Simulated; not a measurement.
# H4P8S2, PBE: a self-consistent calculation at fixed positions

Program: an electronic-structure code (development build), plane waves with its own PAW datasets. The cell is a known structure type with other elements put in, then strained and with its atoms displaced. It was generated, and needn't be a real material.

## Input

Lengths are in Å, energies in eV and positions fractional. Keys for the starting density, mixing and convergence are left out.

```yaml
crystal:
  lattice:
    - [4.718808, 2.912858, -0.045478]
    - [4.768439, -2.993018, 0.008904]
    - [-1.030114, -2.853154, -9.661883]
  atoms:
    - { symbol: H, position: [0.344667, 0.81598, 0.854532] }
    - { symbol: H, position: [0.862414, 0.500183, 0.650418] }
    - { symbol: H, position: [0.658377, 0.207641, 0.144841] }
    - { symbol: H, position: [0.157433, 0.48042, 0.354676] }
    - { symbol: P, position: [0.598314, 0.908913, 0.830378] }
    - { symbol: P, position: [0.766253, 0.224492, 0.675608] }
    - { symbol: P, position: [0.390319, 0.085823, 0.179582] }
    - { symbol: P, position: [0.235112, 0.770909, 0.323398] }
    - { symbol: S, position: [0.822038, 0.931881, 0.747541] }
    - { symbol: S, position: [0.189141, 0.065517, 0.247776] }
    - { symbol: P, position: [0.162243, 0.758016, 0.878572] }
    - { symbol: P, position: [0.871828, 0.718202, 0.620122] }
    - { symbol: P, position: [0.82899, 0.246507, 0.121078] }
    - { symbol: P, position: [0.140527, 0.279891, 0.375969] }
kpoints:
  mp_grid: { grid: [4, 4, 2], shift: [0.0, 0.0, 0.5] }
magnetization:
  spin_polarized: false
scf:
  occupations: { method: fermi_dirac }
  lower_state_search: "off"
hamiltonian:
  pseudopotentials: { kind: paw }
  xc: pbe
basis:
  ecutwfc: 420
```

## Result

- Free energy: -7873.9519 eV per cell, -562.4251 eV per atom (its zero depends on the PAW datasets)
- Energy extrapolated to zero smearing: -7873.8464 eV per cell
- Valence electrons: 56
- k-points at the start of the run: 16
- Spin: not polarised

Electrons near each atom are the smooth valence density's integral over a sphere (radii in Å: H 0.66, P 1.39, S 1.32). The spheres may overlap, only waves up to 11 Å⁻¹ are summed, and the values aren't ionic charges.

| Atom | Electrons |
|---|---|
| H 1 | 0.91 |
| H 2 | 0.88 |
| H 3 | 1.02 |
| H 4 | 0.97 |
| P 5 | 5.28 |
| P 6 | 5.44 |
| P 7 | 5.88 |
| P 8 | 5.30 |
| S 9 | 8.06 |
| S 10 | 8.31 |
| P 11 | 5.32 |
| P 12 | 5.37 |
| P 13 | 5.33 |
| P 14 | 5.43 |

Long-wave Fourier components of the smooth valence density, as its integral over the cell times exp(-iG·r), in electrons:

| h k l | d, Å | Re | Im |
|---|---|---|---|
| 0 0 1 | 9.692 | 0.13 | -0.21 |
| 0 1 0 | 4.964 | 12.8 | -0.02 |
| 1 0 -1 | 4.862 | 12.5 | -0.43 |
| 0 0 2 | 4.846 | -17.0 | -0.06 |
| 0 1 1 | 4.794 | -6.59 | 0.03 |
| 1 0 0 | 4.771 | 6.59 | -0.46 |
| 1 1 0 | 4.717 | 0.07 | -0.10 |
| 1 1 -1 | 4.427 | 14.5 | -0.74 |
| 0 1 -1 | 4.119 | 13.6 | 0.05 |
| 1 1 1 | 4.078 | -7.49 | -0.12 |
| 1 0 -2 | 4.017 | -13.4 | 1.01 |
| 1 0 1 | 3.868 | -17.6 | 0.55 |
| 0 1 2 | 3.842 | -17.2 | 0.23 |
| 1 1 -2 | 3.571 | -0.03 | 0.73 |

This state isn't known to be the ground state.
